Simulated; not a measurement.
# SO, PBE: a self-consistent calculation at fixed positions

Program: an electronic-structure code (development build), plane waves with its own PAW datasets. The system is an isolated atom, molecule or cluster in a periodic box.

## Input

Lengths are in Å, energies in eV and positions fractional. Keys for the starting density, mixing and convergence are left out.

```yaml
crystal:
  lattice:
    - [10.18288, 0.0, 0.0]
    - [0.0, 9.752477, 0.0]
    - [0.0, 0.0, 8.812439]
  atoms:
    - { symbol: S, position: [0.944494, 0.287547, 0.172738] }
    - { symbol: O, position: [0.019938, 0.417901, 0.06227] }
kpoints:
  mp_grid: { grid: [1, 1, 1], shift: [0.0, 0.0, 0.0] }
magnetization:
  spin_polarized: false
scf:
  occupations: { method: fermi_dirac }
  lower_state_search: "off"
hamiltonian:
  pseudopotentials: { kind: paw }
  xc: pbe
basis:
  ecutwfc: 420
```

## Result

- Free energy: -1465.3598 eV per cell, -732.6799 eV per atom (its zero depends on the PAW datasets)
- Energy extrapolated to zero smearing: -1465.2212 eV per cell
- Valence electrons: 12
- k-points at the start of the run: 1
- Spin: not polarised

Electrons near each atom are the smooth valence density's integral over a sphere (radii in Å: S 1.32, O 0.95). The spheres may overlap, only waves up to 11 Å⁻¹ are summed, and the values aren't ionic charges.

| Atom | Electrons |
|---|---|
| S 1 | 5.07 |
| O 2 | 5.35 |

Long-wave Fourier components of the smooth valence density, as its integral over the cell times exp(-iG·r), in electrons:

| h k l | d, Å | Re | Im |
|---|---|---|---|
| 1 0 0 | 10.183 | 11.0 | 1.08 |
| 0 1 0 | 9.752 | -6.45 | -8.13 |
| 0 0 1 | 8.812 | 7.92 | -6.88 |
| 1 1 0 | 7.043 | -4.79 | -7.12 |
| 1 -1 0 | 7.043 | -7.34 | 7.55 |
| 1 0 1 | 6.664 | 8.55 | -6.06 |
| 1 0 -1 | 6.664 | 6.20 | 6.31 |
| 0 1 1 | 6.538 | -10.3 | -1.89 |
| 0 1 -1 | 6.538 | 0.10 | -7.70 |
| 1 1 1 | 5.502 | -9.19 | -2.49 |
| 1 1 -1 | 5.502 | 0.27 | -5.53 |
| 1 -1 1 | 5.502 | -0.70 | 8.65 |
| 1 -1 -1 | 5.502 | -9.75 | 0.93 |
| 2 0 0 | 5.091 | 8.52 | 1.38 |

This state isn't known to be the ground state.
